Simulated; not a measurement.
# Hg4Er4, PBE: a self-consistent calculation at fixed positions

Program: an electronic-structure code (development build), plane waves with its own PAW datasets. The cell is disordered. It was generated, and needn't be a real material.

## Input

Lengths are in Å, energies in eV and positions fractional. Keys for the starting density, mixing and convergence are left out.

```yaml
crystal:
  lattice:
    - [5.020891, 0.812505, 0.24344]
    - [1.002243, 6.532887, 0.2203]
    - [1.647606, -0.538494, 6.464107]
  atoms:
    - { symbol: Hg, position: [0.086811, 0.784977, 0.869357] }
    - { symbol: Hg, position: [0.52003, 0.389737, 0.411176] }
    - { symbol: Hg, position: [0.747372, 0.034071, 0.542041] }
    - { symbol: Hg, position: [0.983659, 0.142038, 0.140339] }
    - { symbol: Er, position: [0.506439, 0.779867, 0.105045] }
    - { symbol: Er, position: [0.12154, 0.208037, 0.687812] }
    - { symbol: Er, position: [0.471989, 0.3053, 0.993705] }
    - { symbol: Er, position: [0.945772, 0.593315, 0.386584] }
kpoints:
  mp_grid: { grid: [4, 3, 3], shift: [0.5, 0.0, 0.0] }
magnetization:
  spin_polarized: false
scf:
  occupations: { method: fermi_dirac }
  lower_state_search: "off"
hamiltonian:
  pseudopotentials: { kind: paw }
  xc: pbe
basis:
  ecutwfc: 420
```

## Result

- Free energy: -103598.0766 eV per cell, -12949.7596 eV per atom (its zero depends on the PAW datasets)
- Energy extrapolated to zero smearing: -103596.9988 eV per cell
- Valence electrons: 168
- k-points at the start of the run: 18
- Spin: not polarised

Electrons near each atom are the smooth valence density's integral over a sphere (radii in Å: Hg 1.40, Er 1.40). The spheres may overlap, only waves up to 11 Å⁻¹ are summed, and the values aren't ionic charges.

| Atom | Electrons |
|---|---|
| Hg 1 | 18.65 |
| Hg 2 | 18.95 |
| Hg 3 | 18.84 |
| Hg 4 | 18.89 |
| Er 5 | 20.05 |
| Er 6 | 20.13 |
| Er 7 | 20.14 |
| Er 8 | 20.12 |

Long-wave Fourier components of the smooth valence density, as the integral over the cell of the density times exp(-iG·r), in electrons:

| h k l | d, Å | Re | Im |
|---|---|---|---|
| 0 0 1 | 6.397 | 3.95 | -11.4 |
| 0 1 0 | 6.256 | 4.49 | -18.8 |
| 0 1 -1 | 4.726 | 2.15 | -6.44 |
| 1 0 0 | 4.630 | 7.90 | 2.51 |
| 1 1 0 | 4.480 | 12.2 | 13.4 |
| 1 0 1 | 4.417 | 4.04 | -6.88 |
| 0 1 1 | 4.257 | 17.9 | 27.3 |
| 1 1 1 | 4.095 | 5.44 | -15.5 |
| 1 1 -1 | 3.354 | 23.4 | -12.3 |
| 1 0 -1 | 3.317 | -31.8 | -35.1 |
| 1 -1 1 | 3.262 | 8.45 | 4.52 |
| 1 -1 0 | 3.252 | 18.4 | -0.63 |
| 0 0 2 | 3.199 | 24.0 | -3.82 |
| 0 2 0 | 3.128 | -32.8 | -6.04 |

This state isn't known to be the ground state. Spin polarisation was switched off, and a magnetic state may lie much lower.
